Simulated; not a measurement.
# I2C5H3N, r2SCAN: a self-consistent calculation at fixed positions

Program: an electronic-structure code (development build), plane waves with its own PAW datasets. The cell is a crystal's, with a point defect. It was generated, and needn't be a real material.

## Input

Lengths are in Å, energies in eV and positions fractional. Keys for the starting density, mixing and convergence are left out.

```yaml
crystal:
  lattice:
    - [-3.45824, 0.015538, 3.105887]
    - [3.389375, -0.13257, 3.030265]
    - [-0.219582, 8.565402, 2.907419]
  atoms:
    - { symbol: I, position: [0.03745, 0.017343, 0.648175] }
    - { symbol: I, position: [0.698374, 0.690695, 0.343029] }
    - { symbol: C, position: [0.782025, 0.791639, 0.001084] }
    - { symbol: C, position: [0.767091, 0.750125, 0.859921] }
    - { symbol: C, position: [0.611571, 0.614534, 0.134148] }
    - { symbol: C, position: [0.534087, 0.510742, 0.852587] }
    - { symbol: C, position: [0.382071, 0.383144, 0.143265] }
    - { symbol: H, position: [0.512422, 0.507857, 0.742188] }
    - { symbol: H, position: [0.245675, 0.222429, 0.249724] }
    - { symbol: "N", position: [0.330803, 0.329064, 0.009638] }
    - { symbol: H, position: [0.165035, 0.151818, 0.008288] }
kpoints:
  mp_grid: { grid: [4, 4, 2], shift: [0.0, 0.0, 0.5] }
magnetization:
  spin_polarized: false
scf:
  occupations: { method: fermi_dirac, width: 0.0307 }
  lower_state_search: "off"
hamiltonian:
  pseudopotentials: { kind: paw }
  xc: r2scan
basis:
  ecutwfc: 500
```

## Result

- Free energy: -16742.4942 eV per cell, -1522.0449 eV per atom (its zero depends on the PAW datasets)
- Energy extrapolated to zero smearing: -16742.4942 eV per cell
- Valence electrons: 62
- k-points at the start of the run: 16
- Spin: not polarised

Electrons near each atom are the smooth valence density's integral over a sphere (radii in Å: I 1.40, C 1.06, H 0.66, N 1.02). The spheres may overlap, only waves up to 11 Å⁻¹ are summed, and the values aren't ionic charges.

| Atom | Electrons |
|---|---|
| I 1 | 15.13 |
| I 2 | 15.16 |
| C 3 | 4.62 |
| C 4 | 4.46 |
| C 5 | 4.60 |
| C 6 | 4.30 |
| C 7 | 4.78 |
| H 8 | 0.94 |
| H 9 | 0.84 |
| N 10 | 5.42 |
| H 11 | 0.86 |

Long-wave Fourier components of the smooth valence density, as its integral over the cell times exp(-iG·r), in electrons:

| h k l | d, Å | Re | Im |
|---|---|---|---|
| 0 0 1 | 8.613 | 0.58 | -0.71 |
| 1 0 1 | 4.463 | -1.90 | 10.6 |
| 1 0 0 | 4.462 | -0.34 | 11.2 |
| 0 1 0 | 4.429 | -0.63 | 12.1 |
| 0 0 2 | 4.307 | -4.81 | -1.25 |
| 0 1 1 | 4.306 | -2.72 | 9.59 |
| 0 1 -1 | 3.651 | -16.3 | -17.5 |
| 1 0 2 | 3.601 | -16.9 | -16.6 |
| 1 0 -1 | 3.599 | -17.2 | -16.1 |
| 0 1 2 | 3.454 | -14.2 | -17.5 |
| 1 -1 0 | 3.421 | 40.5 | -2.54 |
| 1 -1 1 | 3.228 | 1.69 | 0.21 |
| 1 -1 -1 | 3.132 | -0.51 | 1.40 |
| 1 1 1 | 3.066 | -7.50 | 24.0 |

This state isn't known to be the ground state.
